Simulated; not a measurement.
# Ca4Mg8, r2SCAN: a self-consistent calculation at fixed positions

Program: an electronic-structure code (development build), plane waves with its own PAW datasets. The cell is strained, with displaced atoms. It was generated, and needn't be a real material.

## Input

Lengths are in Å, energies in eV and positions fractional. Keys for the starting density, mixing and convergence are left out.

```yaml
crystal:
  lattice:
    - [3.184857, 5.483081, -0.044089]
    - [-3.170233, 5.474637, -0.041088]
    - [-0.004869, -0.079776, 10.274665]
  atoms:
    - { symbol: Ca, position: [0.332801, 0.315628, 0.050829] }
    - { symbol: Ca, position: [0.693767, 0.649738, 0.550724] }
    - { symbol: Ca, position: [0.323371, 0.352453, 0.458089] }
    - { symbol: Ca, position: [0.665342, 0.645382, 0.932092] }
    - { symbol: Mg, position: [0.000476, 0.007476, 0.968447] }
    - { symbol: Mg, position: [0.998472, 0.012762, 0.49737] }
    - { symbol: Mg, position: [0.823451, 0.832481, 0.235629] }
    - { symbol: Mg, position: [0.147973, 0.681898, 0.751968] }
    - { symbol: Mg, position: [0.358215, 0.794385, 0.249337] }
    - { symbol: Mg, position: [0.167164, 0.17272, 0.756428] }
    - { symbol: Mg, position: [0.818113, 0.328504, 0.261295] }
    - { symbol: Mg, position: [0.678378, 0.173033, 0.731223] }
kpoints:
  mp_grid: { grid: [3, 4, 2], shift: [0.0, 0.5, 0.0] }
magnetization:
  spin_polarized: false
scf:
  occupations: { method: fermi_dirac }
  lower_state_search: "off"
hamiltonian:
  pseudopotentials: { kind: paw }
  xc: r2scan
basis:
  ecutwfc: 500
```

## Result

- Free energy: -22699.0130 eV per cell, -1891.5844 eV per atom (its zero depends on the PAW datasets)
- Energy extrapolated to zero smearing: -22698.9054 eV per cell
- Valence electrons: 120
- k-points at the start of the run: 12
- Spin: not polarised

Electrons near each atom are the smooth valence density's integral over a sphere (radii in Å: Ca 1.40, Mg 1.40). The spheres may overlap, only waves up to 11 Å⁻¹ are summed, and the values aren't ionic charges.

| Atom | Electrons |
|---|---|
| Ca 1 | 8.29 |
| Ca 2 | 8.32 |
| Ca 3 | 8.31 |
| Ca 4 | 8.31 |
| Mg 5 | 8.85 |
| Mg 6 | 8.84 |
| Mg 7 | 8.79 |
| Mg 8 | 8.86 |
| Mg 9 | 8.79 |
| Mg 10 | 8.86 |
| Mg 11 | 8.81 |
| Mg 12 | 8.86 |

Long-wave Fourier components of the smooth valence density, as its integral over the cell times exp(-iG·r), in electrons:

| h k l | d, Å | Re | Im |
|---|---|---|---|
| 0 0 1 | 10.274 | -1.11 | 3.16 |
| 1 0 0 | 5.504 | 11.0 | 2.63 |
| 0 1 0 | 5.491 | 7.02 | -1.26 |
| 1 1 0 | 5.478 | 12.0 | -1.13 |
| 0 0 2 | 5.137 | -10.4 | 2.64 |
| 1 0 -1 | 4.869 | -7.28 | -6.71 |
| 1 1 -1 | 4.865 | 3.88 | -1.54 |
| 0 1 -1 | 4.857 | -5.50 | -1.09 |
| 1 0 1 | 4.834 | 5.79 | 3.12 |
| 0 1 1 | 4.829 | 8.95 | 3.33 |
| 1 1 1 | 4.803 | -6.35 | -0.27 |
| 1 1 -2 | 3.777 | -9.68 | -4.75 |
| 1 0 -2 | 3.772 | -2.58 | -6.29 |
| 0 1 -2 | 3.764 | -1.92 | -3.78 |

This state isn't known to be the ground state.
